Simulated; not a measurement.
# O6CdV2, PBE: a self-consistent calculation at fixed positions

Program: an electronic-structure code (development build), plane waves with its own PAW datasets. The cell is strained, with displaced atoms. It was generated, and needn't be a real material.

## Input

Lengths are in Å, energies in eV and positions fractional. Keys for the starting density, mixing and convergence are left out.

```yaml
crystal:
  lattice:
    - [-0.035207, 3.516331, 0.046065]
    - [4.650029, -1.80434, -0.101938]
    - [2.697572, -0.109355, -6.239791]
  atoms:
    - { symbol: O, position: [0.293851, 0.62587, 0.551869] }
    - { symbol: O, position: [0.695525, 0.375057, 0.439778] }
    - { symbol: Cd, position: [0.997459, 0.000955, 0.0063] }
    - { symbol: V, position: [0.188823, 0.367095, 0.363816] }
    - { symbol: V, position: [0.826317, 0.635198, 0.63408] }
    - { symbol: O, position: [0.348788, 0.656608, 0.11983] }
    - { symbol: O, position: [0.669889, 0.329066, 0.875114] }
    - { symbol: O, position: [0.027166, 0.070491, 0.28802] }
    - { symbol: O, position: [0.951389, 0.94483, 0.692676] }
kpoints:
  mp_grid: { grid: [6, 4, 3], shift: [0.0, 0.0, 0.0] }
magnetization:
  spin_polarized: false
scf:
  occupations: { method: fermi_dirac }
  lower_state_search: "off"
hamiltonian:
  pseudopotentials: { kind: paw }
  xc: pbe
basis:
  ecutwfc: 420
```

## Result

- Free energy: -17487.1421 eV per cell, -1943.0158 eV per atom (its zero depends on the PAW datasets)
- Energy extrapolated to zero smearing: -17487.1421 eV per cell
- Valence electrons: 82
- k-points at the start of the run: 38
- Spin: not polarised

Electrons near each atom are the smooth valence density's integral over a sphere (radii in Å: O 0.95, Cd 1.40, V 1.40). The spheres may overlap, only waves up to 11 Å⁻¹ are summed, and the values aren't ionic charges.

| Atom | Electrons |
|---|---|
| O 1 | 5.80 |
| O 2 | 5.79 |
| Cd 3 | 18.82 |
| V 4 | 14.73 |
| V 5 | 14.63 |
| O 6 | 5.75 |
| O 7 | 5.74 |
| O 8 | 5.78 |
| O 9 | 5.76 |

Long-wave Fourier components of the smooth valence density, as its integral over the cell times exp(-iG·r), in electrons:

| h k l | d, Å | Re | Im |
|---|---|---|---|
| 0 0 1 | 6.191 | -2.89 | -1.16 |
| 0 1 1 | 4.442 | 13.8 | -0.57 |
| 0 1 0 | 4.221 | -0.32 | -0.69 |
| 1 -1 0 | 3.254 | 21.6 | 1.36 |
| 1 0 0 | 3.236 | 22.4 | 0.70 |
| 0 1 2 | 3.204 | 30.0 | -0.90 |
| 1 -1 -1 | 3.125 | -8.01 | 2.50 |
| 0 0 2 | 3.096 | 11.2 | -1.65 |
| 1 0 1 | 3.040 | -10.0 | 0.45 |
| 0 1 -1 | 2.965 | 29.8 | -0.35 |
| 1 0 -1 | 2.722 | 19.6 | 0.23 |
| 1 -1 1 | 2.685 | 21.3 | -0.80 |
| 1 -1 -2 | 2.481 | 3.92 | 1.60 |
| 1 0 2 | 2.404 | 5.17 | -2.45 |

This state isn't known to be the ground state.
